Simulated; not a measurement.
# S4SnHgCu2, r2SCAN: a self-consistent calculation at fixed positions

Program: an electronic-structure code (development build), plane waves with its own PAW datasets. The cell is a known structure type with other elements put in, at an estimated volume. It was generated, and needn't be a real material.

## Input

Lengths are in Å, energies in eV and positions fractional. Keys for the starting density, mixing and convergence are left out.

```yaml
crystal:
  lattice:
    - [0.0, 5.657203, 0.0]
    - [5.657203, 0.0, 0.0]
    - [2.828602, 2.828602, -5.43436]
  atoms:
    - { symbol: S, position: [0.4, 0.4, 0.7358] }
    - { symbol: S, position: [0.6, 0.1358, 0.2642] }
    - { symbol: S, position: [0.8642, 0.8642, 0.7358] }
    - { symbol: S, position: [0.1358, 0.6, 0.2642] }
    - { symbol: Sn, position: [0.5, 0.5, 0.0] }
    - { symbol: Hg, position: [0.0, 0.0, 0.0] }
    - { symbol: Cu, position: [0.75, 0.25, 0.5] }
    - { symbol: Cu, position: [0.25, 0.75, 0.5] }
kpoints:
  mp_grid: { grid: [4, 4, 4], shift: [0.0, 0.0, 0.0] }
magnetization:
  spin_polarized: false
scf:
  occupations: { method: fermi_dirac, width: 0.0197 }
  lower_state_search: "off"
hamiltonian:
  pseudopotentials: { kind: paw }
  xc: r2scan
basis:
  ecutwfc: 500
```

## Result

- Free energy: -36754.9495 eV per cell, -4594.3687 eV per atom (its zero depends on the PAW datasets)
- Energy extrapolated to zero smearing: -36754.9494 eV per cell
- Valence electrons: 96
- k-points at the start of the run: 13
- Spin: not polarised

Electrons near each atom are the smooth valence density's integral over a sphere (radii in Å: S 1.32, Sn 1.40, Hg 1.40, Cu 1.40). The spheres may overlap, only waves up to 11 Å⁻¹ are summed, and the values aren't ionic charges.

| Atom | Electrons |
|---|---|
| S 1 | 5.45 |
| S 2 | 5.45 |
| S 3 | 5.45 |
| S 4 | 5.45 |
| Sn 5 | 12.49 |
| Hg 6 | 18.53 |
| Cu 7 | 18.52 |
| Cu 8 | 18.52 |

Long-wave Fourier components of the smooth valence density, as its integral over the cell times exp(-iG·r), in electrons:

| h k l | d, Å | Re | Im |
|---|---|---|---|
| 0 0 1 | 5.434 | -7.94 | 0.00 |
| 0 1 0 | 5.018 | 4.20 | 0.00 |
| 1 0 0 | 5.018 | 4.20 | 0.00 |
| 0 1 1 | 5.018 | 4.20 | 0.00 |
| 1 0 1 | 5.018 | 4.20 | 0.00 |
| 1 -1 0 | 4.000 | -7.34 | 0.00 |
| 1 1 1 | 4.000 | -7.34 | 0.00 |
| 1 1 0 | 3.222 | 51.8 | 11.6 |
| 1 -1 1 | 3.222 | 51.8 | 11.6 |
| 1 -1 -1 | 3.222 | 51.8 | -11.6 |
| 1 1 2 | 3.222 | 51.8 | -11.6 |
| 0 1 2 | 3.051 | 5.50 | 0.00 |
| 0 1 -1 | 3.051 | 5.50 | 0.00 |
| 1 0 2 | 3.051 | 5.50 | 0.00 |

This state isn't known to be the ground state.
